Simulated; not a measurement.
# Ga6Nb10, r2SCAN: a self-consistent calculation at fixed positions

Program: an electronic-structure code (development build), plane waves with its own PAW datasets. The cell is strained, with displaced atoms. It was generated, and needn't be a real material.

## Input

Lengths are in Å, energies in eV and positions fractional. Keys for the starting density, mixing and convergence are left out.

```yaml
crystal:
  lattice:
    - [0.000525, 0.002059, 5.045378]
    - [5.137096, -5.133844, 2.521127]
    - [5.129201, 5.126475, -2.520058]
  atoms:
    - { symbol: Ga, position: [0.667137, 0.493465, 0.830086] }
    - { symbol: Ga, position: [0.165049, 0.164321, 0.502395] }
    - { symbol: Ga, position: [0.328591, 0.501707, 0.167888] }
    - { symbol: Ga, position: [0.825563, 0.833383, 0.500139] }
    - { symbol: Nb, position: [0.205509, 0.856823, 0.293444] }
    - { symbol: Nb, position: [0.087323, 0.703018, 0.854216] }
    - { symbol: Nb, position: [0.772566, 0.146171, 0.701758] }
    - { symbol: Nb, position: [0.934184, 0.291132, 0.143589] }
    - { symbol: Nb, position: [0.276096, 0.300396, 0.852876] }
    - { symbol: Nb, position: [0.414367, 0.854162, 0.702891] }
    - { symbol: Nb, position: [0.726932, 0.703101, 0.145128] }
    - { symbol: Nb, position: [0.573228, 0.145218, 0.289491] }
    - { symbol: Ga, position: [0.010876, 0.996519, 0.002223] }
    - { symbol: Ga, position: [0.501852, 0.998287, 0.005159] }
    - { symbol: Nb, position: [0.746497, 0.502943, 0.500773] }
    - { symbol: Nb, position: [0.249689, 0.494731, 0.502802] }
kpoints:
  mp_grid: { grid: [4, 3, 3], shift: [0.0, 0.0, 0.0] }
magnetization:
  spin_polarized: false
scf:
  occupations: { method: fermi_dirac }
  lower_state_search: "off"
hamiltonian:
  pseudopotentials: { kind: paw }
  xc: r2scan
basis:
  ecutwfc: 500
```

## Result

- Free energy: -68378.6592 eV per cell, -4273.6662 eV per atom (its zero depends on the PAW datasets)
- Energy extrapolated to zero smearing: -68378.4883 eV per cell
- Valence electrons: 208
- k-points at the start of the run: 19
- Spin: not polarised

Electrons near each atom are the smooth valence density's integral over a sphere (radii in Å: Ga 1.40, Nb 1.40). The spheres may overlap, only waves up to 11 Å⁻¹ are summed, and the values aren't ionic charges.

| Atom | Electrons |
|---|---|
| Ga 1 | 12.50 |
| Ga 2 | 12.48 |
| Ga 3 | 12.48 |
| Ga 4 | 12.48 |
| Nb 5 | 11.40 |
| Nb 6 | 11.39 |
| Nb 7 | 11.37 |
| Nb 8 | 11.37 |
| Nb 9 | 11.36 |
| Nb 10 | 11.36 |
| Nb 11 | 11.36 |
| Nb 12 | 11.41 |
| Ga 13 | 12.97 |
| Ga 14 | 12.94 |
| Nb 15 | 11.54 |
| Nb 16 | 11.55 |

Long-wave Fourier components of the smooth valence density, as the integral over the cell of the density times exp(-iG·r), in electrons:

| h k l | d, Å | Re | Im |
|---|---|---|---|
| 0 1 0 | 7.263 | 4.24 | -0.20 |
| 0 0 1 | 7.253 | 4.19 | -0.10 |
| 0 1 1 | 5.133 | 7.04 | -1.42 |
| 0 1 -1 | 5.131 | 6.03 | 1.67 |
| 1 0 0 | 4.529 | 0.91 | -1.96 |
| 1 1 0 | 4.529 | 0.59 | 0.49 |
| 1 0 -1 | 4.528 | -0.04 | -0.28 |
| 1 1 -1 | 4.526 | -0.39 | -1.46 |
| 0 2 0 | 3.632 | 11.0 | 1.21 |
| 0 0 2 | 3.626 | 9.75 | -2.97 |
| 1 -1 0 | 3.397 | 9.74 | -0.61 |
| 1 -1 -1 | 3.397 | -11.0 | 1.08 |
| 1 2 0 | 3.396 | -9.51 | -0.33 |
| 1 0 1 | 3.396 | -8.50 | -2.47 |

This state isn't known to be the ground state.
